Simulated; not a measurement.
# KYbF2, PBE: a self-consistent calculation at fixed positions

Program: an electronic-structure code (development build), plane waves with its own PAW datasets. The cell is a known structure type with other elements put in, then strained and with its atoms displaced. It was generated, and needn't be a real material.

## Input

Lengths are in Å, energies in eV and positions fractional. Keys for the starting density, mixing and convergence are left out.

```yaml
crystal:
  lattice:
    - [1.953027, 3.252219, -0.019052]
    - [-1.820993, 3.175989, -0.043205]
    - [-1.821289, 0.968193, 6.655439]
  atoms:
    - { symbol: K, position: [0.048297, 0.011167, 0.009765] }
    - { symbol: Yb, position: [0.48708, 0.009021, 0.518668] }
    - { symbol: F, position: [0.22431, 0.527182, 0.691482] }
    - { symbol: F, position: [0.766616, 0.478883, 0.324696] }
kpoints:
  mp_grid: { grid: [6, 6, 3], shift: [0.5, 0.5, 0.5] }
magnetization:
  spin_polarized: false
scf:
  occupations: { method: fermi_dirac }
  lower_state_search: "off"
hamiltonian:
  pseudopotentials: { kind: paw }
  xc: pbe
basis:
  ecutwfc: 420
```

## Result

- Free energy: -16953.6881 eV per cell, -4238.4220 eV per atom (its zero depends on the PAW datasets)
- Energy extrapolated to zero smearing: -16953.6692 eV per cell
- Valence electrons: 47
- k-points at the start of the run: 54
- Spin: not polarised

Electrons near each atom are the smooth valence density's integral over a sphere (radii in Å: K 1.40, Yb 1.40, F 0.96). The spheres may overlap, only waves up to 11 Å⁻¹ are summed, and the values aren't ionic charges.

| Atom | Electrons |
|---|---|
| K 1 | 7.86 |
| Yb 2 | 22.08 |
| F 3 | 6.69 |
| F 4 | 6.67 |

Long-wave Fourier components of the smooth valence density, as its integral over the cell times exp(-iG·r), in electrons:

| h k l | d, Å | Re | Im |
|---|---|---|---|
| 0 0 1 | 6.676 | -19.3 | 2.35 |
| 0 0 2 | 3.338 | 14.7 | -3.94 |
| 1 0 0 | 3.268 | -10.6 | -2.95 |
| 1 1 0 | 3.181 | -12.0 | -2.36 |
| 0 1 1 | 3.145 | -8.58 | 2.06 |
| 1 0 -1 | 3.143 | 11.0 | 1.24 |
| 0 1 0 | 3.063 | 10.8 | -1.09 |
| 1 1 1 | 3.041 | 11.0 | -3.27 |
| 1 0 1 | 2.764 | 29.0 | -2.43 |
| 1 1 -1 | 2.728 | 29.3 | 1.38 |
| 0 1 2 | 2.668 | 27.0 | -6.24 |
| 1 0 -2 | 2.550 | -3.61 | -4.56 |
| 0 1 -1 | 2.525 | -5.25 | -0.76 |
| 1 1 2 | 2.482 | -3.60 | 0.42 |

This state isn't known to be the ground state.
